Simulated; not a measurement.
# LaGa, a composed functional: a self-consistent calculation at fixed positions

Program: an electronic-structure code (development build), plane waves with its own PAW datasets. The cell is a known structure type with other elements put in, at an estimated volume. It was generated, and needn't be a real material.

## Input

Lengths are in Å, energies in eV and positions fractional. Keys for the starting density, mixing and convergence are left out.

```yaml
crystal:
  lattice:
    - [0.0, 3.031312, 3.031312]
    - [3.031312, 0.0, 3.031312]
    - [3.031312, 3.031312, 0.0]
  atoms:
    - { symbol: La, position: [0.0, 0.0, 0.0] }
    - { symbol: Ga, position: [0.5, 0.5, 0.5] }
kpoints:
  mp_grid: { grid: [5, 5, 5], shift: [0.0, 0.0, 0.0] }
magnetization:
  spin_polarized: false
scf:
  occupations: { method: fermi_dirac, width: 0.0554 }
  lower_state_search: "off"
hamiltonian:
  pseudopotentials: { kind: paw }
  xc: { exchange: { rpw86: 0.78, slater: 0.22 }, correlation: pbe }
basis:
  ecutwfc: 420
```

## Result

- Free energy: -10024.6069 eV per cell, -5012.3034 eV per atom (its zero depends on the PAW datasets)
- Energy extrapolated to zero smearing: -10024.5829 eV per cell
- Valence electrons: 24
- k-points at the start of the run: 10
- Spin: not polarised

Electrons near each atom are the smooth valence density's integral over a sphere (radii in Å: La 1.40, Ga 1.40). The spheres may overlap, only waves up to 11 Å⁻¹ are summed, and the values aren't ionic charges.

| Atom | Electrons |
|---|---|
| La 1 | 8.25 |
| Ga 2 | 12.06 |

Long-wave Fourier components of the smooth valence density, as its integral over the cell times exp(-iG·r), in electrons:

| h k l | d, Å | Re | Im |
|---|---|---|---|
| 0 0 1 | 3.500 | -4.80 | 0.00 |
| 0 1 0 | 3.500 | -4.80 | 0.00 |
| 1 0 0 | 3.500 | -4.80 | 0.00 |
| 1 1 1 | 3.500 | -4.80 | 0.00 |
| 0 1 1 | 3.031 | 13.1 | 0.00 |
| 1 0 1 | 3.031 | 13.1 | 0.00 |
| 1 1 0 | 3.031 | 13.1 | 0.00 |
| 1 2 1 | 2.143 | 9.10 | 0.00 |
| 2 1 1 | 2.143 | 9.10 | 0.00 |
| 0 1 -1 | 2.143 | 9.10 | 0.00 |
| 1 0 -1 | 2.143 | 9.10 | 0.00 |
| 1 1 2 | 2.143 | 9.10 | 0.00 |
| 1 -1 0 | 2.143 | 9.10 | 0.00 |
| 0 1 2 | 1.828 | -5.47 | 0.00 |

This state isn't known to be the ground state.
